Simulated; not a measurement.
# Ga4S6, PBE: a self-consistent calculation at fixed positions

Program: an electronic-structure code (development build), plane waves with its own PAW datasets. The cell is a known structure type with other elements put in, at an estimated volume, with no exact symmetry. It was generated, and needn't be a real material.

## Input

Lengths are in Å, energies in eV and positions fractional. Keys for the starting density, mixing and convergence are left out.

```yaml
crystal:
  lattice:
    - [-0.03438304, 6.44048211, -0.04745884]
    - [5.62218727, -3.25009985, 0.06683017]
    - [3.62099241, 0.02504493, -5.96374845]
  atoms:
    - { symbol: Ga, position: [0.419074, 0.058127, 0.84739] }
    - { symbol: Ga, position: [0.680892, 0.11094, 0.360928] }
    - { symbol: Ga, position: [0.1247, 0.424039, 0.907513] }
    - { symbol: Ga, position: [0.237305, 0.428905, 0.38983] }
    - { symbol: S, position: [0.092876, 0.062513, 0.943764] }
    - { symbol: S, position: [0.846469, 0.91242, 0.544583] }
    - { symbol: S, position: [0.248344, 0.67083, 0.531901] }
    - { symbol: S, position: [0.445904, 0.650875, 0.009751] }
    - { symbol: S, position: [0.769108, 0.366892, 0.975178] }
    - { symbol: S, position: [0.545553, 0.379743, 0.481116] }
kpoints:
  mp_grid: { grid: [4, 4, 3], shift: [0.0, 0.0, 0.5] }
magnetization:
  spin_polarized: false
scf:
  occupations: { method: gaussian, width: 0.2698 }
hamiltonian:
  pseudopotentials: { kind: paw }
  xc: pbe
basis:
  ecutwfc: 420
```

## Result

- Free energy: -20548.0063 eV per cell, -2054.8006 eV per atom (its zero depends on the PAW datasets)
- Energy extrapolated to zero smearing: -20548.0063 eV per cell
- Valence electrons: 88
- k-points at the start of the run: 26
- Spin: not polarised

Electrons near each atom are the smooth valence density's integral over a sphere (radii in Å: Ga 1.40, S 1.32). The spheres may overlap, only waves up to 11 Å⁻¹ are summed, and the values aren't ionic charges.

| Atom | Electrons |
|---|---|
| Ga 1 | 12.09 |
| Ga 2 | 12.18 |
| Ga 3 | 12.75 |
| Ga 4 | 12.29 |
| S 5 | 5.47 |
| S 6 | 5.30 |
| S 7 | 5.49 |
| S 8 | 5.35 |
| S 9 | 5.41 |
| S 10 | 5.37 |

Long-wave Fourier components of the smooth valence density, as its integral over the cell times exp(-iG·r), in electrons:

| h k l | d, Å | Re | Im |
|---|---|---|---|
| 0 0 1 | 5.991 | -0.16 | 3.46 |
| 1 -1 0 | 5.394 | -11.9 | 18.3 |
| 1 0 0 | 5.311 | -7.13 | -13.4 |
| 0 1 1 | 5.309 | -2.94 | 2.32 |
| 0 1 0 | 4.813 | -3.77 | -18.9 |
| 1 0 1 | 4.726 | 14.2 | -5.13 |
| 1 -1 -1 | 4.703 | -14.5 | -4.45 |
| 1 -1 1 | 3.552 | 6.04 | -6.98 |
| 1 0 -1 | 3.495 | -4.15 | -7.98 |
| 0 1 2 | 3.460 | 9.40 | 0.48 |
| 1 -2 -1 | 3.246 | 3.27 | -23.6 |
| 2 -1 0 | 3.220 | 19.9 | 6.18 |
| 1 1 1 | 3.217 | 1.59 | -32.6 |
| 0 1 -1 | 3.063 | 2.08 | -4.86 |

This state isn't known to be the ground state.
